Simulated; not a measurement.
# MgSnNi2, PBE: a self-consistent calculation at fixed positions

Program: an electronic-structure code (development build), plane waves with its own PAW datasets. The cell is strained, with displaced atoms. It was generated, and needn't be a real material.

## Input

Lengths are in Å, energies in eV and positions fractional. Keys for the starting density, mixing and convergence are left out.

```yaml
crystal:
  lattice:
    - [0.019058, 3.00599, 2.984589]
    - [2.972377, 0.050021, 2.953626]
    - [3.036337, 3.038986, -0.013939]
  atoms:
    - { symbol: Mg, position: [0.526998, 0.454855, 0.496095] }
    - { symbol: Sn, position: [0.985573, 0.027433, 0.979294] }
    - { symbol: Ni, position: [0.223977, 0.302153, 0.237227] }
    - { symbol: Ni, position: [0.712037, 0.732642, 0.811257] }
kpoints:
  mp_grid: { grid: [5, 5, 5], shift: [0.5, 0.5, 0.0] }
magnetization:
  spin_polarized: false
scf:
  occupations: { method: fermi_dirac }
  lower_state_search: "off"
hamiltonian:
  pseudopotentials: { kind: paw }
  xc: pbe
basis:
  ecutwfc: 420
```

## Result

- Free energy: -19627.8276 eV per cell, -4906.9569 eV per atom (its zero depends on the PAW datasets)
- Energy extrapolated to zero smearing: -19627.7981 eV per cell
- Valence electrons: 60
- k-points at the start of the run: 63
- Spin: not polarised

Electrons near each atom are the smooth valence density's integral over a sphere (radii in Å: Mg 1.40, Sn 1.40, Ni 1.38). The spheres may overlap, only waves up to 11 Å⁻¹ are summed, and the values aren't ionic charges.

| Atom | Electrons |
|---|---|
| Mg 1 | 9.52 |
| Sn 2 | 12.71 |
| Ni 3 | 17.94 |
| Ni 4 | 17.99 |

Long-wave Fourier components of the smooth valence density, as its integral over the cell times exp(-iG·r), in electrons:

| h k l | d, Å | Re | Im |
|---|---|---|---|
| 0 0 1 | 3.494 | 8.19 | -0.03 |
| 1 1 1 | 3.472 | 2.31 | -0.66 |
| 1 0 0 | 3.444 | 0.54 | 1.90 |
| 0 1 0 | 3.396 | -4.60 | -2.98 |
| 1 0 1 | 2.997 | -11.8 | -0.55 |
| 0 1 1 | 2.994 | -11.4 | 8.94 |
| 1 1 0 | 2.976 | -11.1 | -2.28 |
| 1 1 2 | 2.148 | 32.7 | -2.61 |
| 1 0 -1 | 2.127 | 31.3 | 5.98 |
| 2 1 1 | 2.118 | 33.2 | 3.66 |
| 0 1 -1 | 2.105 | 30.6 | 0.70 |
| 1 2 1 | 2.095 | 31.7 | -1.84 |
| 1 -1 0 | 2.089 | 30.9 | 5.37 |
| 0 1 2 | 1.825 | -4.85 | 0.54 |

This state isn't known to be the ground state.
